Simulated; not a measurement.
# Th2TeN2, HSE06 with spin-orbit coupling: a self-consistent calculation at fixed positions

Program: an electronic-structure code (development build), plane waves with its own PAW datasets. The cell is strained, with displaced atoms. It was generated, and needn't be a real material.

## Input

Lengths are in Å, energies in eV and positions fractional. Keys for the starting density, mixing and convergence are left out.

```yaml
crystal:
  lattice:
    - [-0.038485, 4.155776, 0.035777]
    - [4.150773, -0.038485, -0.083947]
    - [2.189572, 2.00178, -6.61671]
  atoms:
    - { symbol: Th, position: [0.335592, 0.358692, 0.314757] }
    - { symbol: Th, position: [0.682415, 0.651913, 0.684648] }
    - { symbol: Te, position: [0.99288, 0.009181, 0.9961] }
    - { symbol: "N", position: [0.219684, 0.758025, 0.509802] }
    - { symbol: "N", position: [0.738725, 0.250175, 0.504078] }
kpoints:
  mp_grid: { grid: [3, 3, 2], shift: [0, 0, 0] }
magnetization:
  noncollinear: true
  spin_orbit: true
scf:
  occupations: { method: fermi_dirac, width: 0.0887 }
hamiltonian:
  pseudopotentials: { kind: paw_fr }
  xc: hse06
basis:
  ecutwfc: 420
```

## Result

The hybrid ran on the mesh above. Its free energy and density were then corrected to a 5×5×3 mesh, by adding the change that a PBE run showed between the two meshes.

- Free energy: -34295.4459 eV per cell, -6859.0892 eV per atom (its zero depends on the PAW datasets)
- Valence electrons: 50
- k-points at the start of the run: 10
- Spin: spinor wavefunctions, with every site's spin moment under 0.01 μB

Electrons near each atom are the smooth valence density's integral over a sphere (radii in Å: Th 1.40, Te 1.40, N 1.02). The spheres may overlap, only waves up to 11 Å⁻¹ are summed, and the values aren't ionic charges.

| Atom | Electrons |
|---|---|
| Th 1 | 8.48 |
| Th 2 | 8.60 |
| Te 3 | 14.20 |
| N 4 | 4.97 |
| N 5 | 4.94 |

Long-wave Fourier components of the smooth valence density, as its integral over the cell times exp(-iG·r), in electrons:

| h k l | d, Å | Re | Im |
|---|---|---|---|
| 0 0 1 | 6.588 | -2.77 | 0.78 |
| 0 1 1 | 4.003 | 5.47 | -0.20 |
| 1 0 0 | 3.982 | 6.69 | 0.95 |
| 1 0 1 | 3.944 | 3.81 | 1.16 |
| 0 1 0 | 3.912 | 4.68 | -0.41 |
| 0 0 2 | 3.294 | 11.6 | -0.20 |
| 0 1 2 | 3.078 | 18.1 | -0.39 |
| 1 0 -1 | 3.044 | 16.9 | -0.35 |
| 1 0 2 | 2.993 | 16.9 | 0.48 |
| 1 -1 0 | 2.962 | 9.63 | -0.35 |
| 0 1 -1 | 2.957 | 16.5 | -1.00 |
| 1 1 1 | 2.909 | 9.33 | -0.97 |
| 1 -1 -1 | 2.744 | 11.5 | 2.06 |
| 1 1 2 | 2.678 | 12.6 | 0.64 |

This state isn't known to be the ground state.
